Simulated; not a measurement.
# Cu3SbSe4, a composed functional: a self-consistent calculation at fixed positions

Program: an electronic-structure code (development build), plane waves with its own PAW datasets. The cell is strained, with displaced atoms. It was generated, and needn't be a real material.

## Input

Lengths are in Å, energies in eV and positions fractional. Keys for the starting density, mixing and convergence are left out.

```yaml
crystal:
  lattice:
    - [-0.001461, 5.633005, 0.000218]
    - [5.633654, -0.001461, -0.000185]
    - [2.816281, 2.815555, -5.609911]
  atoms:
    - { symbol: Cu, position: [0.513277, 0.508791, 0.001123] }
    - { symbol: Sb, position: [0.006426, 0.978438, 0.014089] }
    - { symbol: Se, position: [0.623794, 0.604978, 0.261237] }
    - { symbol: Se, position: [0.407717, 0.873206, 0.728113] }
    - { symbol: Se, position: [0.10952, 0.131612, 0.254022] }
    - { symbol: Se, position: [0.875057, 0.385372, 0.753142] }
    - { symbol: Cu, position: [0.748656, 0.274009, 0.492799] }
    - { symbol: Cu, position: [0.239287, 0.745703, 0.492241] }
kpoints:
  mp_grid: { grid: [4, 4, 3], shift: [0.0, 0.0, 0.0] }
magnetization:
  spin_polarized: false
scf:
  occupations: { method: fermi_dirac }
  lower_state_search: "off"
hamiltonian:
  pseudopotentials: { kind: paw }
  xc: { exchange: rpbe, correlation: lda }
basis:
  ecutwfc: 420
```

## Result

- Free energy: -48592.6068 eV per cell, -6074.0758 eV per atom (its zero depends on the PAW datasets)
- Energy extrapolated to zero smearing: -48592.5832 eV per cell
- Valence electrons: 136
- k-points at the start of the run: 26
- Spin: not polarised

Electrons near each atom are the smooth valence density's integral over a sphere (radii in Å: Cu 1.40, Sb 1.40, Se 1.40). The spheres may overlap, only waves up to 11 Å⁻¹ are summed, and the values aren't ionic charges.

| Atom | Electrons |
|---|---|
| Cu 1 | 18.59 |
| Sb 2 | 13.25 |
| Se 3 | 15.32 |
| Se 4 | 15.16 |
| Se 5 | 15.25 |
| Se 6 | 15.19 |
| Cu 7 | 18.72 |
| Cu 8 | 18.55 |

Long-wave Fourier components of the smooth valence density, as its integral over the cell times exp(-iG·r), in electrons:

| h k l | d, Å | Re | Im |
|---|---|---|---|
| 0 0 1 | 5.610 | -8.03 | -2.90 |
| 0 1 1 | 5.035 | -5.45 | 0.41 |
| 0 1 0 | 5.035 | -10.6 | 1.80 |
| 1 0 0 | 5.034 | -5.09 | 4.08 |
| 1 0 1 | 5.034 | -5.45 | -1.82 |
| 1 -1 0 | 3.984 | -5.46 | -3.39 |
| 1 1 1 | 3.982 | -5.58 | -6.00 |
| 1 -1 -1 | 3.249 | 56.3 | 45.4 |
| 1 -1 1 | 3.248 | 52.7 | -44.1 |
| 1 1 0 | 3.247 | 53.5 | -47.4 |
| 1 1 2 | 3.247 | 54.5 | 44.8 |
| 0 1 2 | 3.116 | -4.63 | -1.63 |
| 1 0 -1 | 3.116 | -3.79 | 4.27 |
| 0 1 -1 | 3.116 | -2.34 | 0.36 |

This state isn't known to be the ground state.
